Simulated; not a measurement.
# Ba2Ti2O6, r2SCAN: a self-consistent calculation at fixed positions

Program: an electronic-structure code (development build), plane waves with its own PAW datasets. The cell matches entry 9014179 of the Crystallography Open Database, at 0.988 times its volume per atom.

## Input

Lengths are in Å, energies in eV and positions fractional. Keys for the starting density, mixing and convergence are left out.

```yaml
crystal:
  lattice:
    - [3.99992746, 0.01069577, 3.98917194]
    - [0.01072564, 3.98919186, 0.0]
    - [3.97847618, -0.01069577, -3.98917194]
  atoms:
    - { symbol: Ba, position: [0.0, 0.0, 0.0] }
    - { symbol: Ba, position: [0.5, 0.0, 0.5] }
    - { symbol: Ti, position: [0.4864, 0.4864, 0.0] }
    - { symbol: Ti, position: [0.9864, 0.4864, 0.5] }
    - { symbol: O, position: [0.2637, 0.5093, 0.2456] }
    - { symbol: O, position: [0.7637, 0.5093, 0.7456] }
    - { symbol: O, position: [0.2637, 0.5093, 0.7544] }
    - { symbol: O, position: [0.7637, 0.5093, 0.2544] }
    - { symbol: O, position: [0.0093, 0.0181, 0.5] }
    - { symbol: O, position: [0.5093, 0.0181, 0.0] }
kpoints:
  mp_grid: { grid: [3, 5, 3], shift: [0.5, 0.0, 0.5] }
magnetization:
  spin_polarized: true
scf:
  occupations: { method: fermi_dirac }
hamiltonian:
  pseudopotentials: { kind: paw }
  xc: r2scan
basis:
  ecutwfc: 500
```

## Result

- Free energy: -20367.6422 eV per cell, -2036.7642 eV per atom (its zero depends on the PAW datasets)
- Energy extrapolated to zero smearing: -20367.6422 eV per cell
- Valence electrons: 80
- k-points at the start of the run: 16
- Spin: collinear, with every site's spin moment under 0.01 μB

Electrons near each atom are the smooth valence density's integral over a sphere (radii in Å: Ba 1.40, Ti 1.40, O 0.95). The spheres may overlap, only waves up to 11 Å⁻¹ are summed, and the values aren't ionic charges.

| Atom | Electrons |
|---|---|
| Ba 1 | 7.44 |
| Ba 2 | 7.44 |
| Ti 3 | 11.94 |
| Ti 4 | 11.94 |
| O 5 | 5.76 |
| O 6 | 5.76 |
| O 7 | 5.76 |
| O 8 | 5.76 |
| O 9 | 5.76 |
| O 10 | 5.76 |

Long-wave Fourier components of the smooth valence density, as its integral over the cell times exp(-iG·r), in electrons:

| h k l | d, Å | Re | Im |
|---|---|---|---|
| 0 1 0 | 3.989 | -17.0 | -1.48 |
| 1 0 1 | 3.989 | -17.0 | -1.48 |
| 1 0 -1 | 3.989 | -17.0 | -1.48 |
| 1 1 -1 | 2.825 | 11.0 | 4.39 |
| 1 1 1 | 2.825 | 11.0 | 4.39 |
| 2 0 0 | 2.825 | 11.0 | 4.39 |
| 1 -1 1 | 2.817 | 10.9 | 0.00 |
| 1 -1 -1 | 2.817 | 10.9 | 0.00 |
| 0 0 2 | 2.817 | 10.9 | 0.00 |
| 2 1 0 | 2.309 | 14.0 | -8.01 |
| 2 -1 0 | 2.301 | 14.1 | -2.68 |
| 0 1 2 | 2.301 | 14.1 | -2.68 |
| 0 1 -2 | 2.301 | 14.1 | -2.68 |
| 0 2 0 | 1.995 | 29.2 | -1.24 |

This state isn't known to be the ground state.
